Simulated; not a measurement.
# Cl6K2TiF, HSE06: a self-consistent calculation at fixed positions

Program: an electronic-structure code (development build), plane waves with its own PAW datasets. The cell is a crystal's, with a point defect. It was generated, and needn't be a real material.

## Input

Lengths are in Å, energies in eV and positions fractional. Keys for the starting density, mixing and convergence are left out.

```yaml
crystal:
  lattice:
    - [-0.00161, 4.883842, 4.886108]
    - [4.827824, 0.022276, 4.862222]
    - [4.838181, 4.870314, 0.011919]
  atoms:
    - { symbol: Cl, position: [0.814109, 0.247133, 0.200473] }
    - { symbol: Cl, position: [0.244208, 0.743173, 0.2585] }
    - { symbol: Cl, position: [0.265095, 0.772205, 0.742544] }
    - { symbol: Cl, position: [0.763829, 0.22223, 0.781651] }
    - { symbol: Cl, position: [0.265607, 0.233664, 0.782486] }
    - { symbol: Cl, position: [0.775772, 0.7231, 0.241982] }
    - { symbol: K, position: [0.247574, 0.251909, 0.294193] }
    - { symbol: K, position: [0.758488, 0.770877, 0.740047] }
    - { symbol: Ti, position: [0.017694, 0.004712, 0.024221] }
    - { symbol: F, position: [0.269446, 0.700428, 0.511638] }
kpoints:
  mp_grid: { grid: [2, 2, 2], shift: [0, 0, 0] }
magnetization:
  spin_polarized: false
scf:
  occupations: { method: fermi_dirac, width: 0.1092 }
hamiltonian:
  pseudopotentials: { kind: paw }
  xc: hse06
total_charge: -1
basis:
  ecutwfc: 420
```

## Result

The hybrid ran on the mesh above. Its free energy and density were then corrected to a 3×3×3 mesh, by adding the change that a PBE run showed between the two meshes.

- Free energy: -12869.5330 eV per cell, -1286.9533 eV per atom (its zero depends on the PAW datasets)
- Valence electrons: 80
- k-points at the start of the run: 8
- Spin: not polarised

Electrons near each atom are the smooth valence density's integral over a sphere (radii in Å: Cl 1.28, K 1.40, Ti 1.40, F 0.96). The spheres may overlap, only waves up to 11 Å⁻¹ are summed, and the values aren't ionic charges.

| Atom | Electrons |
|---|---|
| Cl 1 | 6.48 |
| Cl 2 | 6.74 |
| Cl 3 | 6.47 |
| Cl 4 | 6.30 |
| Cl 5 | 6.33 |
| Cl 6 | 6.28 |
| K 7 | 7.81 |
| K 8 | 7.81 |
| Ti 9 | 11.44 |
| F 10 | 6.90 |

Long-wave Fourier components of the smooth valence density, as its integral over the cell times exp(-iG·r), in electrons:

| h k l | d, Å | Re | Im |
|---|---|---|---|
| 1 0 0 | 5.622 | 12.4 | -8.10 |
| 1 1 1 | 5.620 | 4.24 | -3.63 |
| 0 0 1 | 5.601 | 4.84 | -0.53 |
| 0 1 0 | 5.585 | 10.1 | 5.90 |
| 1 1 0 | 4.868 | 12.5 | -1.43 |
| 1 0 1 | 4.866 | 7.91 | 3.98 |
| 0 1 1 | 4.834 | 8.55 | -6.13 |
| 2 1 1 | 3.454 | 9.52 | -0.83 |
| 1 0 -1 | 3.434 | 11.8 | 11.6 |
| 1 1 2 | 3.432 | 14.9 | -6.73 |
| 0 1 -1 | 3.429 | 12.8 | -9.59 |
| 1 -1 0 | 3.426 | 5.65 | 2.77 |
| 1 2 1 | 3.426 | 12.5 | -9.07 |
| 2 1 0 | 2.941 | 7.53 | -7.66 |

This state isn't known to be the ground state.
